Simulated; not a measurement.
# H4Ca8N4, a composed functional: a self-consistent calculation at fixed positions

Program: an electronic-structure code (development build), plane waves with its own PAW datasets. The cell is strained, with displaced atoms. It was generated, and needn't be a real material.

## Input

Lengths are in Å, energies in eV and positions fractional. Keys for the starting density, mixing and convergence are left out.

```yaml
crystal:
  lattice:
    - [0.090301, 5.044744, 5.056236]
    - [5.097114, 0.00187, 5.144667]
    - [5.065734, 5.101795, 0.03325]
  atoms:
    - { symbol: H, position: [0.995653, 0.997684, 0.013721] }
    - { symbol: H, position: [0.502819, 0.986333, 0.999171] }
    - { symbol: H, position: [0.993458, 0.011047, 0.504509] }
    - { symbol: H, position: [0.012115, 0.484591, 0.000606] }
    - { symbol: Ca, position: [0.241114, 0.250207, 0.249542] }
    - { symbol: Ca, position: [0.256218, 0.752985, 0.74061] }
    - { symbol: Ca, position: [0.25736, 0.250825, 0.751139] }
    - { symbol: Ca, position: [0.743387, 0.247286, 0.753509] }
    - { symbol: Ca, position: [0.748181, 0.241327, 0.252019] }
    - { symbol: Ca, position: [0.74329, 0.752792, 0.763282] }
    - { symbol: Ca, position: [0.256196, 0.751014, 0.25379] }
    - { symbol: Ca, position: [0.768256, 0.749596, 0.242209] }
    - { symbol: "N", position: [0.497109, 0.502945, 0.4965] }
    - { symbol: "N", position: [0.992115, 0.499947, 0.512182] }
    - { symbol: "N", position: [0.496282, 0.509416, 0.988271] }
    - { symbol: "N", position: [0.509852, 0.982411, 0.507938] }
kpoints:
  mp_grid: { grid: [3, 3, 3], shift: [0.0, 0.0, 0.5] }
magnetization:
  spin_polarized: false
scf:
  occupations: { method: cold, width: 0.0139 }
  lower_state_search: "off"
hamiltonian:
  pseudopotentials: { kind: paw }
  xc: { exchange: r2scan, correlation: pbe }
basis:
  ecutwfc: 500
```

## Result

- Free energy: -16188.9308 eV per cell, -1011.8082 eV per atom (its zero depends on the PAW datasets)
- Energy extrapolated to zero smearing: -16188.9308 eV per cell
- Valence electrons: 104
- k-points at the start of the run: 14
- Spin: not polarised

Electrons near each atom are the smooth valence density's integral over a sphere (radii in Å: H 0.66, Ca 1.40, N 1.02). The spheres may overlap, only waves up to 11 Å⁻¹ are summed, and the values aren't ionic charges.

| Atom | Electrons |
|---|---|
| H 1 | 0.65 |
| H 2 | 0.66 |
| H 3 | 0.65 |
| H 4 | 0.65 |
| Ca 5 | 8.46 |
| Ca 6 | 8.54 |
| Ca 7 | 8.50 |
| Ca 8 | 8.50 |
| Ca 9 | 8.49 |
| Ca 10 | 8.52 |
| Ca 11 | 8.50 |
| Ca 12 | 8.50 |
| N 13 | 4.70 |
| N 14 | 4.67 |
| N 15 | 4.68 |
| N 16 | 4.69 |

Long-wave Fourier components of the smooth valence density, as its integral over the cell times exp(-iG·r), in electrons:

| h k l | d, Å | Re | Im |
|---|---|---|---|
| 1 1 1 | 5.896 | 6.82 | -0.13 |
| 0 1 0 | 5.892 | -7.32 | 0.87 |
| 0 0 1 | 5.844 | -7.56 | 0.80 |
| 1 0 0 | 5.756 | -8.49 | 0.31 |
| 1 1 0 | 5.082 | 0.04 | 0.11 |
| 1 0 1 | 5.072 | 0.01 | -1.39 |
| 0 1 1 | 5.035 | 0.04 | -0.51 |
| 1 2 1 | 3.621 | 0.13 | 0.65 |
| 0 1 -1 | 3.610 | -0.09 | 0.39 |
| 1 1 2 | 3.595 | 0.06 | -0.20 |
| 2 1 1 | 3.570 | 0.27 | 3.13 |
| 1 -1 0 | 3.552 | -0.13 | 1.57 |
| 1 0 -1 | 3.534 | -0.04 | 2.81 |
| 1 2 0 | 3.088 | -4.33 | 0.02 |

This state isn't known to be the ground state.
